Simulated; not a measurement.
# Au3Ga3Rb3, r2SCAN: a self-consistent calculation at fixed positions

Program: an electronic-structure code (development build), plane waves with its own PAW datasets. The cell is a known structure type with other elements put in, at an estimated volume. It was generated, and needn't be a real material.

## Input

Lengths are in Å, energies in eV and positions fractional. Keys for the starting density, mixing and convergence are left out.

```yaml
crystal:
  lattice:
    - [8.479302, 0.0, 0.0]
    - [-4.239651, 7.343292, 0.0]
    - [0.0, 0.0, 3.882559]
  atoms:
    - { symbol: Au, position: [0.0, 0.0, 0.0] }
    - { symbol: Au, position: [0.3333, 0.6667, 0.5] }
    - { symbol: Au, position: [0.6667, 0.3333, 0.5] }
    - { symbol: Ga, position: [0.2816, 0.0, 0.5] }
    - { symbol: Ga, position: [0.7184, 0.7184, 0.5] }
    - { symbol: Ga, position: [0.0, 0.2816, 0.5] }
    - { symbol: Rb, position: [0.6152, 0.0, 0.0] }
    - { symbol: Rb, position: [0.3848, 0.3848, 0.0] }
    - { symbol: Rb, position: [0.0, 0.6152, 0.0] }
kpoints:
  mp_grid: { grid: [3, 3, 5], shift: [0.0, 0.0, 0.0] }
magnetization:
  spin_polarized: false
scf:
  occupations: { method: fermi_dirac }
  lower_state_search: "off"
hamiltonian:
  pseudopotentials: { kind: paw }
  xc: r2scan
basis:
  ecutwfc: 500
```

## Result

- Free energy: -60694.8805 eV per cell, -6743.8756 eV per atom (its zero depends on the PAW datasets)
- Energy extrapolated to zero smearing: -60694.7999 eV per cell
- Valence electrons: 123
- k-points at the start of the run: 12
- Spin: not polarised

Electrons near each atom are the smooth valence density's integral over a sphere (radii in Å: Au 1.40, Ga 1.40, Rb 1.40). The spheres may overlap, only waves up to 11 Å⁻¹ are summed, and the values aren't ionic charges.

| Atom | Electrons |
|---|---|
| Au 1 | 17.78 |
| Au 2 | 17.84 |
| Au 3 | 17.84 |
| Ga 4 | 11.68 |
| Ga 5 | 11.68 |
| Ga 6 | 11.68 |
| Rb 7 | 7.54 |
| Rb 8 | 7.54 |
| Rb 9 | 7.54 |

Long-wave Fourier components of the smooth valence density, as its integral over the cell times exp(-iG·r), in electrons:

| h k l | d, Å | Re | Im |
|---|---|---|---|
| 0 1 0 | 7.343 | 3.48 | 0.00 |
| 1 0 0 | 7.343 | 3.48 | 0.00 |
| 1 -1 0 | 7.343 | 3.46 | 0.00 |
| 1 1 0 | 4.240 | 22.6 | -11.3 |
| 1 -2 0 | 4.240 | 22.6 | -11.3 |
| 2 -1 0 | 4.240 | 22.6 | 11.3 |
| 0 0 1 | 3.883 | -28.3 | 0.00 |
| 0 2 0 | 3.672 | -2.00 | 0.00 |
| 2 0 0 | 3.672 | -2.00 | 0.00 |
| 2 -2 0 | 3.672 | -1.97 | 0.00 |
| 0 1 1 | 3.432 | 18.0 | 0.00 |
| 0 1 -1 | 3.432 | 18.0 | 0.00 |
| 1 0 1 | 3.432 | 18.0 | 0.00 |
| 1 0 -1 | 3.432 | 18.0 | 0.00 |

This state isn't known to be the ground state.
